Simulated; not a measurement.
# Ni4Zr, a composed functional: a self-consistent calculation at fixed positions

Program: an electronic-structure code (development build), plane waves with its own PAW datasets. The cell is a crystal's, with a point defect. It was generated, and needn't be a real material.

## Input

Lengths are in Å, energies in eV and positions fractional. Keys for the starting density, mixing and convergence are left out.

```yaml
crystal:
  lattice:
    - [-0.07818, 3.450333, 3.443468]
    - [3.489498, -0.121529, 3.486817]
    - [3.328281, 3.332463, 0.039689]
  atoms:
    - { symbol: Ni, position: [0.57669, 0.670073, 0.582339] }
    - { symbol: Ni, position: [0.062821, 0.692183, 0.641505] }
    - { symbol: Ni, position: [0.691869, 0.704336, 0.049503] }
    - { symbol: Ni, position: [0.582536, 0.122275, 0.68419] }
    - { symbol: Zr, position: [0.996458, 0.010605, 0.977207] }
kpoints:
  mp_grid: { grid: [5, 5, 5], shift: [0.0, 0.0, 0.5] }
magnetization:
  spin_polarized: false
scf:
  occupations: { method: fermi_dirac }
  lower_state_search: "off"
hamiltonian:
  pseudopotentials: { kind: paw }
  xc: { exchange: { slater: 0.67, b88: 0.33 }, correlation: pbesol }
basis:
  ecutwfc: 420
```

## Result

- Free energy: -27222.3248 eV per cell, -5444.4650 eV per atom (its zero depends on the PAW datasets)
- Energy extrapolated to zero smearing: -27222.2295 eV per cell
- Valence electrons: 84
- k-points at the start of the run: 63
- Spin: not polarised

Electrons near each atom are the smooth valence density's integral over a sphere (radii in Å: Ni 1.38, Zr 1.40). The spheres may overlap, only waves up to 11 Å⁻¹ are summed, and the values aren't ionic charges.

| Atom | Electrons |
|---|---|
| Ni 1 | 17.82 |
| Ni 2 | 18.43 |
| Ni 3 | 18.88 |
| Ni 4 | 18.10 |
| Zr 5 | 10.02 |

Long-wave Fourier components of the smooth valence density, as its integral over the cell times exp(-iG·r), in electrons:

| h k l | d, Å | Re | Im |
|---|---|---|---|
| 0 1 0 | 4.106 | 1.76 | 31.3 |
| 1 0 0 | 4.038 | -10.4 | 23.2 |
| 1 1 1 | 3.918 | -23.2 | -9.74 |
| 0 0 1 | 3.858 | -6.86 | 29.3 |
| 1 0 1 | 3.446 | 8.03 | 2.86 |
| 1 1 0 | 3.445 | -8.14 | 4.87 |
| 0 1 1 | 3.441 | 4.54 | 1.59 |
| 1 -1 0 | 2.524 | 6.89 | -3.77 |
| 1 2 1 | 2.464 | -2.38 | -15.4 |
| 2 1 1 | 2.436 | 2.36 | -16.3 |
| 0 1 -1 | 2.436 | 8.26 | -5.66 |
| 1 0 -1 | 2.406 | 7.92 | 10.7 |
| 1 1 2 | 2.355 | 4.33 | -13.7 |
| 0 2 1 | 2.130 | 23.4 | 5.36 |

This state isn't known to be the ground state.
